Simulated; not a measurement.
# Lu2Co4, r2SCAN with spin-orbit coupling: a self-consistent calculation at fixed positions

Program: an electronic-structure code (development build), plane waves with its own PAW datasets. The cell is a crystal's, with a point defect. It was generated, and needn't be a real material.

## Input

Lengths are in Å, energies in eV and positions fractional. Keys for the starting density, mixing and convergence are left out.

```yaml
crystal:
  lattice:
    - [0.092433, 3.475366, 3.539048]
    - [3.67771, 0.016799, 3.614682]
    - [3.616402, 3.489692, 0.078107]
  atoms:
    - { symbol: Lu, position: [0.99646, 0.99446, 0.005952] }
    - { symbol: Co, position: [0.262308, 0.242188, 0.239254], spin: 3, spin_axis: [0.71951, 0.6943, 0.01554] }
    - { symbol: Co, position: [0.627301, 0.625776, 0.61478], spin: 3, spin_axis: [0.71951, 0.6943, 0.01554] }
    - { symbol: Co, position: [0.123605, 0.622344, 0.635808], spin: 3, spin_axis: [0.71951, 0.6943, 0.01554] }
    - { symbol: Lu, position: [0.625751, 0.620409, 0.127979] }
    - { symbol: Co, position: [0.627242, 0.121661, 0.630942], spin: 3, spin_axis: [0.71951, 0.6943, 0.01554] }
kpoints:
  mp_grid: { grid: [5, 4, 5], shift: [0.0, 0.5, 0.0] }
magnetization:
  noncollinear: true
  spin_orbit: true
scf:
  occupations: { method: fermi_dirac }
hamiltonian:
  pseudopotentials: { kind: paw_fr }
  xc: r2scan
basis:
  ecutwfc: 500
```

## Result

- Free energy: -49957.1810 eV per cell, -8326.1968 eV per atom (its zero depends on the PAW datasets)
- Energy extrapolated to zero smearing: -49957.0939 eV per cell
- Valence electrons: 118
- k-points at the start of the run: 100
- Spin: spinor wavefunctions
- Total spin moment of the cell: about (3.6, 3.5, 0.1) μB

Electrons near each atom are the smooth valence density's integral over a sphere (radii in Å: Lu 1.40, Co 1.39). The spheres may overlap, only waves up to 11 Å⁻¹ are summed, and the values aren't ionic charges. The spin moments are the program's own, under a smooth weight round each atom that overlaps its neighbours', so an atom can show some of a neighbour's spin and they needn't add up to the total.

| Atom | Electrons | Spin moment (x, y, z), μB |
|---|---|---|
| Lu 1 | 23.01 | -0.13, -0.12, 0.00 |
| Co 2 | 16.26 | 1.29, 1.25, 0.03 |
| Co 3 | 16.85 | 0.98, 0.94, 0.02 |
| Co 4 | 16.92 | 1.00, 0.96, 0.02 |
| Lu 5 | 23.64 | -0.14, -0.14, 0.00 |
| Co 6 | 16.89 | 0.95, 0.91, 0.02 |

Long-wave Fourier components of the smooth valence density, as the integral over the cell of the density times exp(-iG·r), in electrons:

| h k l | d, Å | Re | Im |
|---|---|---|---|
| 1 1 1 | 4.154 | -6.03 | -8.56 |
| 0 1 0 | 4.127 | -3.94 | 10.4 |
| 0 0 1 | 4.036 | 4.81 | 1.36 |
| 1 0 0 | 4.014 | -4.97 | 10.9 |
| 0 1 1 | 3.598 | 5.49 | 3.69 |
| 1 1 0 | 3.535 | 4.89 | -3.76 |
| 1 0 1 | 3.474 | 6.33 | 5.02 |
| 1 2 1 | 2.578 | 31.1 | 1.74 |
| 1 1 2 | 2.510 | 22.6 | -2.09 |
| 1 -1 0 | 2.488 | 30.3 | -1.75 |
| 2 1 1 | 2.478 | 30.3 | -0.26 |
| 0 1 -1 | 2.477 | 22.4 | -0.35 |
| 1 0 -1 | 2.469 | 22.3 | -2.43 |
| 1 2 2 | 2.191 | 33.5 | -25.6 |

This state isn't known to be the ground state.
